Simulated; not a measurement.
# Ir2Ce4, r2SCAN: a self-consistent calculation at fixed positions

Program: an electronic-structure code (development build), plane waves with its own PAW datasets. The cell is a known structure type with other elements put in, at an estimated volume. It was generated, and needn't be a real material.

## Input

Lengths are in Å, energies in eV and positions fractional. Keys for the starting density, mixing and convergence are left out.

```yaml
crystal:
  lattice:
    - [6.369932, 0.0, 0.0]
    - [0.0, 6.369932, 0.0]
    - [0.0, 0.0, 4.454696]
  atoms:
    - { symbol: Ir, position: [0.0, 0.0, 0.0] }
    - { symbol: Ir, position: [0.5, 0.5, 0.5] }
    - { symbol: Ce, position: [0.3077, 0.3077, 0.0] }
    - { symbol: Ce, position: [0.1923, 0.8077, 0.5] }
    - { symbol: Ce, position: [0.6923, 0.6923, 0.0] }
    - { symbol: Ce, position: [0.8077, 0.1923, 0.5] }
kpoints:
  mp_grid: { grid: [3, 3, 4], shift: [0.0, 0.0, 0.5] }
magnetization:
  spin_polarized: false
scf:
  occupations: { method: cold, width: 0.031 }
  lower_state_search: "off"
hamiltonian:
  pseudopotentials: { kind: paw }
  xc: r2scan
basis:
  ecutwfc: 500
```

## Result

- Free energy: -50258.6555 eV per cell, -8376.4426 eV per atom (its zero depends on the PAW datasets)
- Energy extrapolated to zero smearing: -50258.6547 eV per cell
- Valence electrons: 82
- k-points at the start of the run: 6
- Spin: not polarised

Electrons near each atom are the smooth valence density's integral over a sphere (radii in Å: Ir 1.40, Ce 1.40). The spheres may overlap, only waves up to 11 Å⁻¹ are summed, and the values aren't ionic charges.

| Atom | Electrons |
|---|---|
| Ir 1 | 16.23 |
| Ir 2 | 16.23 |
| Ce 3 | 9.40 |
| Ce 4 | 9.40 |
| Ce 5 | 9.40 |
| Ce 6 | 9.40 |

Long-wave Fourier components of the smooth valence density, as its integral over the cell times exp(-iG·r), in electrons:

| h k l | d, Å | Re | Im |
|---|---|---|---|
| 1 1 0 | 4.504 | 30.7 | 0.00 |
| 1 -1 0 | 4.504 | 30.7 | 0.00 |
| 0 1 1 | 3.651 | 15.1 | 0.00 |
| 0 1 -1 | 3.651 | 15.1 | 0.00 |
| 1 0 1 | 3.651 | 15.1 | 0.00 |
| 1 0 -1 | 3.651 | 15.1 | 0.00 |
| 0 2 0 | 3.185 | 6.29 | 0.00 |
| 2 0 0 | 3.185 | 6.29 | 0.00 |
| 1 1 1 | 3.167 | -17.2 | 0.00 |
| 1 1 -1 | 3.167 | -17.2 | 0.00 |
| 1 -1 1 | 3.167 | 17.2 | 0.00 |
| 1 -1 -1 | 3.167 | 17.2 | 0.00 |
| 1 2 0 | 2.849 | 10.2 | 0.00 |
| 1 -2 0 | 2.849 | -10.2 | 0.00 |

This state isn't known to be the ground state.
